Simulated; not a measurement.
# Se4SnCdCu2, r2SCAN: a self-consistent calculation at fixed positions

Program: an electronic-structure code (development build), plane waves with its own PAW datasets. The cell is strained, with displaced atoms. It was generated, and needn't be a real material.

## Input

Lengths are in Å, energies in eV and positions fractional. Keys for the starting density, mixing and convergence are left out.

```yaml
crystal:
  lattice:
    - [-0.008598, 6.026149, -0.005676]
    - [5.980529, -0.008598, 0.029103]
    - [2.95752, 3.014323, -5.818134]
  atoms:
    - { symbol: Se, position: [0.375355, 0.37456, 0.730839] }
    - { symbol: Se, position: [0.629333, 0.09881, 0.277981] }
    - { symbol: Se, position: [0.942965, 0.895408, 0.705268] }
    - { symbol: Se, position: [0.160574, 0.592606, 0.204223] }
    - { symbol: Sn, position: [0.525415, 0.529743, 0.998682] }
    - { symbol: Cd, position: [0.993906, 0.975302, 0.015945] }
    - { symbol: Cu, position: [0.719968, 0.235781, 0.549761] }
    - { symbol: Cu, position: [0.250545, 0.724773, 0.460895] }
kpoints:
  mp_grid: { grid: [4, 4, 3], shift: [0.0, 0.0, 0.5] }
magnetization:
  spin_polarized: false
scf:
  occupations: { method: fermi_dirac }
  lower_state_search: "off"
hamiltonian:
  pseudopotentials: { kind: paw }
  xc: r2scan
basis:
  ecutwfc: 500
```

## Result

- Free energy: -49483.4431 eV per cell, -6185.4304 eV per atom (its zero depends on the PAW datasets)
- Energy extrapolated to zero smearing: -49483.4348 eV per cell
- Valence electrons: 136
- k-points at the start of the run: 26
- Spin: not polarised

Electrons near each atom are the smooth valence density's integral over a sphere (radii in Å: Se 1.40, Sn 1.40, Cd 1.40, Cu 1.40). The spheres may overlap, only waves up to 11 Å⁻¹ are summed, and the values aren't ionic charges.

| Atom | Electrons |
|---|---|
| Se 1 | 15.07 |
| Se 2 | 15.00 |
| Se 3 | 15.05 |
| Se 4 | 15.36 |
| Sn 5 | 12.30 |
| Cd 6 | 18.78 |
| Cu 7 | 18.39 |
| Cu 8 | 18.34 |

Long-wave Fourier components of the smooth valence density, as its integral over the cell times exp(-iG·r), in electrons:

| h k l | d, Å | Re | Im |
|---|---|---|---|
| 0 0 1 | 5.830 | -8.57 | -0.34 |
| 1 0 1 | 5.357 | 4.91 | 0.00 |
| 1 0 0 | 5.349 | 3.78 | -4.51 |
| 0 1 0 | 5.342 | 5.70 | 2.73 |
| 0 1 1 | 5.300 | 10.6 | 7.10 |
| 1 -1 0 | 4.251 | -5.74 | 3.41 |
| 1 1 1 | 4.239 | -5.97 | -2.86 |
| 1 -1 1 | 3.448 | 58.4 | 41.6 |
| 1 1 0 | 3.438 | 57.6 | 51.8 |
| 1 -1 -1 | 3.421 | 35.7 | -42.2 |
| 1 1 2 | 3.419 | 56.3 | -43.7 |
| 0 1 -1 | 3.273 | -8.63 | 5.40 |
| 1 0 2 | 3.269 | 12.1 | -5.72 |
| 1 0 -1 | 3.263 | 14.7 | -3.74 |

This state isn't known to be the ground state.
